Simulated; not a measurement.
# Rh, PBE: a self-consistent calculation at fixed positions

Program: an electronic-structure code (development build), plane waves with its own PAW datasets. The system is an isolated atom, molecule or cluster in a periodic box.

## Input

Lengths are in Å, energies in eV and positions fractional. Keys for the starting density, mixing and convergence are left out.

```yaml
crystal:
  lattice:
    - [7.258742, 0.0, 0.0]
    - [0.0, 7.732358, 0.0]
    - [0.0, 0.0, 8.607095]
  atoms:
    - { symbol: Rh, position: [0.72561, 0.983104, 0.012443] }
kpoints:
  mp_grid: { grid: [1, 1, 1], shift: [0.0, 0.0, 0.0] }
magnetization:
  spin_polarized: false
scf:
  occupations: { method: fermi_dirac }
  lower_state_search: "off"
hamiltonian:
  pseudopotentials: { kind: paw }
  xc: pbe
basis:
  ecutwfc: 420
```

## Result

- Free energy: -6396.9181 eV per cell, -6396.9181 eV per atom (its zero depends on the PAW datasets)
- Energy extrapolated to zero smearing: -6396.7008 eV per cell
- Valence electrons: 17
- k-points at the start of the run: 1
- Spin: not polarised

Electrons near each atom are the smooth valence density's integral over a sphere (radii in Å: Rh 1.40). The spheres may overlap, only waves up to 11 Å⁻¹ are summed, and the values aren't ionic charges.

| Atom | Electrons |
|---|---|
| Rh 1 | 15.77 |

Long-wave Fourier components of the smooth valence density, as its integral over the cell times exp(-iG·r), in electrons:

| h k l | d, Å | Re | Im |
|---|---|---|---|
| 0 0 1 | 8.607 | 15.9 | -1.25 |
| 0 1 0 | 7.732 | 15.6 | 1.67 |
| 1 0 0 | 7.259 | -2.38 | 15.4 |
| 0 1 1 | 5.752 | 14.8 | 0.41 |
| 0 1 -1 | 5.752 | 14.6 | 2.72 |
| 1 0 1 | 5.549 | -1.10 | 14.6 |
| 1 0 -1 | 5.549 | -3.37 | 14.3 |
| 1 1 0 | 5.292 | -3.71 | 14.0 |
| 1 -1 0 | 5.292 | -0.68 | 14.5 |
| 1 1 1 | 4.508 | -2.47 | 13.5 |
| 1 1 -1 | 4.508 | -4.54 | 12.9 |
| 1 -1 1 | 4.508 | 0.43 | 13.7 |
| 1 -1 -1 | 4.508 | -1.71 | 13.6 |
| 0 0 2 | 4.303 | 13.3 | -2.10 |

This state isn't known to be the ground state.
